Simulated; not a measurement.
# BiNaF6, a composed functional: a self-consistent calculation at fixed positions

Program: an electronic-structure code (development build), plane waves with its own PAW datasets. The cell is disordered. It was generated, and needn't be a real material.

## Input

Lengths are in Å, energies in eV and positions fractional. Keys for the starting density, mixing and convergence are left out.

```yaml
crystal:
  lattice:
    - [5.574101, 0.875537, 0.678398]
    - [0.314097, 4.944954, 0.227766]
    - [-0.428053, 0.708941, 5.100491]
  atoms:
    - { symbol: Bi, position: [0.429265, 0.75172, 0.407798] }
    - { symbol: Na, position: [0.85325, 0.11993, 0.585151] }
    - { symbol: F, position: [0.584295, 0.749821, 0.900296] }
    - { symbol: F, position: [0.087727, 0.533476, 0.729342] }
    - { symbol: F, position: [0.457571, 0.395584, 0.889309] }
    - { symbol: F, position: [0.07526, 0.056642, 0.077902] }
    - { symbol: F, position: [0.223834, 0.350208, 0.204399] }
    - { symbol: F, position: [0.95896, 0.695882, 0.249834] }
kpoints:
  mp_grid: { grid: [3, 4, 4], shift: [0.5, 0.0, 0.0] }
magnetization:
  spin_polarized: false
scf:
  occupations: { method: fermi_dirac }
  lower_state_search: "off"
hamiltonian:
  pseudopotentials: { kind: paw }
  xc:
    exchange: { pbe: { weight: 1.0, kappa: 0.821, mu: 0.1705 } }
    correlation: pbesol
basis:
  ecutwfc: 420
```

## Result

- Free energy: -18631.6290 eV per cell, -2328.9536 eV per atom (its zero depends on the PAW datasets)
- Energy extrapolated to zero smearing: -18631.4973 eV per cell
- Valence electrons: 66
- k-points at the start of the run: 26
- Spin: not polarised

Electrons near each atom are the smooth valence density's integral over a sphere (radii in Å: Bi 1.40, Na 1.40, F 0.96). The spheres may overlap, only waves up to 11 Å⁻¹ are summed, and the values aren't ionic charges.

| Atom | Electrons |
|---|---|
| Bi 1 | 12.19 |
| Na 2 | 8.07 |
| F 3 | 6.53 |
| F 4 | 6.49 |
| F 5 | 6.47 |
| F 6 | 6.48 |
| F 7 | 6.46 |
| F 8 | 6.47 |

Long-wave Fourier components of the smooth valence density, as the integral over the cell of the density times exp(-iG·r), in electrons:

| h k l | d, Å | Re | Im |
|---|---|---|---|
| 1 0 0 | 5.541 | 1.22 | -8.40 |
| 0 0 1 | 5.085 | 1.10 | -3.37 |
| 0 1 0 | 4.768 | -5.63 | 8.22 |
| 1 1 0 | 4.072 | 2.60 | -0.60 |
| 0 1 1 | 3.814 | 1.86 | -8.61 |
| 1 0 1 | 3.783 | -9.17 | -7.90 |
| 1 0 -1 | 3.711 | 7.07 | 0.27 |
| 1 1 1 | 3.457 | -9.83 | 5.72 |
| 1 -1 0 | 3.283 | 7.45 | 16.7 |
| 0 1 -1 | 3.218 | -7.88 | -0.80 |
| 1 1 -1 | 2.958 | -2.30 | -3.07 |
| 1 -1 -1 | 2.899 | 20.3 | -4.40 |
| 2 0 0 | 2.771 | 14.8 | 2.02 |
| 2 1 0 | 2.656 | -2.03 | 15.8 |

This state isn't known to be the ground state.
